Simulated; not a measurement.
# Ge2TbRh2, a composed functional: a self-consistent calculation at fixed positions

Program: an electronic-structure code (development build), plane waves with its own PAW datasets. The cell is a slab in vacuum. It was generated, and needn't be a real material.

## Input

Lengths are in Å, energies in eV and positions fractional. Keys for the starting density, mixing and convergence are left out.

```yaml
crystal:
  lattice:
    - [6.023207, 0.0, 0.0]
    - [1.505403, -3.991429, 0.0]
    - [0.0, 0.0, 19.97239614]
  atoms:
    - { symbol: Ge, position: [0.510791, 0.228458, 0.57441261] }
    - { symbol: Ge, position: [0.810701, 0.63126, 0.42558739] }
    - { symbol: Tb, position: [0.140529, 0.970324, 0.50157952] }
    - { symbol: Rh, position: [0.594764, 0.226369, 0.44872294] }
    - { symbol: Rh, position: [0.696997, 0.607474, 0.55869154] }
kpoints:
  mp_grid: { grid: [3, 5, 1], shift: [0.0, 0.5, 0.0] }
magnetization:
  spin_polarized: false
scf:
  occupations: { method: fermi_dirac, width: 0.1341 }
hamiltonian:
  pseudopotentials: { kind: paw }
  xc: { exchange: r2scan, correlation: pbe }
efield:
  axis: 3
  dipole_correction: true
basis:
  ecutwfc: 500
```

## Result

- Free energy: -31382.8230 eV per cell, -6276.5646 eV per atom (its zero depends on the PAW datasets)
- Energy extrapolated to zero smearing: -31382.6246 eV per cell
- Valence electrons: 81
- k-points at the start of the run: 8
- Spin: not polarised

Electrons near each atom are the smooth valence density's integral over a sphere (radii in Å: Ge 1.40, Tb 1.40, Rh 1.40). The spheres may overlap, only waves up to 11 Å⁻¹ are summed, and the values aren't ionic charges.

| Atom | Electrons |
|---|---|
| Ge 1 | 13.06 |
| Ge 2 | 12.85 |
| Tb 3 | 16.61 |
| Rh 4 | 16.17 |
| Rh 5 | 16.21 |

Long-wave Fourier components of the smooth valence density, as the integral over the cell of the density times exp(-iG·r), in electrons:

| h k l | d, Å | Re | Im |
|---|---|---|---|
| 0 0 1 | 19.972 | -75.0 | 0.92 |
| 0 0 2 | 9.986 | 58.8 | -1.51 |
| 0 0 3 | 6.657 | -36.6 | 1.58 |
| 1 0 0 | 5.636 | -14.8 | 22.4 |
| 1 0 1 | 5.424 | 15.4 | -24.9 |
| 1 0 -1 | 5.424 | 10.4 | -14.1 |
| 0 0 4 | 4.993 | 13.7 | -1.10 |
| 1 0 2 | 4.908 | -12.0 | 20.8 |
| 1 0 -2 | 4.908 | -3.36 | 2.61 |
| 1 0 3 | 4.301 | 5.36 | -11.0 |
| 1 0 -3 | 4.301 | -4.49 | 9.11 |
| 0 0 5 | 3.994 | 5.35 | 0.22 |
| 0 1 0 | 3.991 | -0.75 | -5.09 |
| 1 1 0 | 3.988 | 0.67 | -2.25 |

This state isn't known to be the ground state. Spin polarisation was switched off, and a magnetic state may lie much lower.
